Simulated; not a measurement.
# Cd2Cr4Te8, r2SCAN: a self-consistent calculation at fixed positions

Program: an electronic-structure code (development build), plane waves with its own PAW datasets. The cell is a known structure type with other elements put in, at an estimated volume. It was generated, and needn't be a real material.

## Input

Lengths are in Å, energies in eV and positions fractional. Keys for the starting density, mixing and convergence are left out.

```yaml
crystal:
  lattice:
    - [0.0, 5.676357, 5.676357]
    - [5.676357, 0.0, 5.676357]
    - [5.676357, 5.676357, 0.0]
  atoms:
    - { symbol: Cd, position: [0.125, 0.125, 0.125] }
    - { symbol: Cd, position: [0.875, 0.875, 0.875] }
    - { symbol: Cr, position: [0.5, 0.5, 0.5] }
    - { symbol: Cr, position: [0.0, 0.5, 0.5] }
    - { symbol: Cr, position: [0.5, 0.5, 0.0] }
    - { symbol: Cr, position: [0.5, 0.0, 0.5] }
    - { symbol: Te, position: [0.2642, 0.2642, 0.2642] }
    - { symbol: Te, position: [0.2926, 0.7358, 0.7358] }
    - { symbol: Te, position: [0.2642, 0.2642, 0.7074] }
    - { symbol: Te, position: [0.7358, 0.2926, 0.7358] }
    - { symbol: Te, position: [0.7074, 0.2642, 0.2642] }
    - { symbol: Te, position: [0.7358, 0.7358, 0.7358] }
    - { symbol: Te, position: [0.2642, 0.7074, 0.2642] }
    - { symbol: Te, position: [0.7358, 0.7358, 0.2926] }
kpoints:
  mp_grid: { grid: [3, 3, 3], shift: [0.0, 0.0, 0.0] }
magnetization:
  spin_polarized: false
scf:
  occupations: { method: fermi_dirac }
  lower_state_search: "off"
hamiltonian:
  pseudopotentials: { kind: paw }
  xc: r2scan
basis:
  ecutwfc: 500
```

## Result

- Free energy: -86023.6092 eV per cell, -6144.5435 eV per atom (its zero depends on the PAW datasets)
- Energy extrapolated to zero smearing: -86023.1687 eV per cell
- Valence electrons: 224
- k-points at the start of the run: 4
- Spin: not polarised

Electrons near each atom are the smooth valence density's integral over a sphere (radii in Å: Cd 1.40, Cr 1.40, Te 1.40). The spheres may overlap, only waves up to 11 Å⁻¹ are summed, and the values aren't ionic charges.

| Atom | Electrons |
|---|---|
| Cd 1 | 18.84 |
| Cd 2 | 18.84 |
| Cr 3 | 13.30 |
| Cr 4 | 13.30 |
| Cr 5 | 13.30 |
| Cr 6 | 13.30 |
| Te 7 | 14.22 |
| Te 8 | 14.22 |
| Te 9 | 14.22 |
| Te 10 | 14.22 |
| Te 11 | 14.22 |
| Te 12 | 14.22 |
| Te 13 | 14.22 |
| Te 14 | 14.22 |

Long-wave Fourier components of the smooth valence density, as its integral over the cell times exp(-iG·r), in electrons:

| h k l | d, Å | Re | Im |
|---|---|---|---|
| 0 0 1 | 6.554 | -14.7 | 0.00 |
| 0 1 0 | 6.554 | -14.7 | 0.00 |
| 1 0 0 | 6.554 | -14.7 | 0.00 |
| 1 1 1 | 6.554 | 14.7 | 0.00 |
| 1 2 1 | 4.014 | -34.3 | 0.00 |
| 2 1 1 | 4.014 | -34.3 | 0.00 |
| 0 1 -1 | 4.014 | 34.3 | 0.00 |
| 1 0 -1 | 4.014 | 34.3 | 0.00 |
| 1 1 2 | 4.014 | -34.3 | 0.00 |
| 1 -1 0 | 4.014 | 34.3 | 0.00 |
| 0 1 2 | 3.423 | -37.0 | 0.00 |
| 0 2 1 | 3.423 | -37.0 | 0.00 |
| 1 0 2 | 3.423 | -37.0 | 0.00 |
| 1 1 -1 | 3.423 | 37.0 | 0.00 |

This state isn't known to be the ground state.
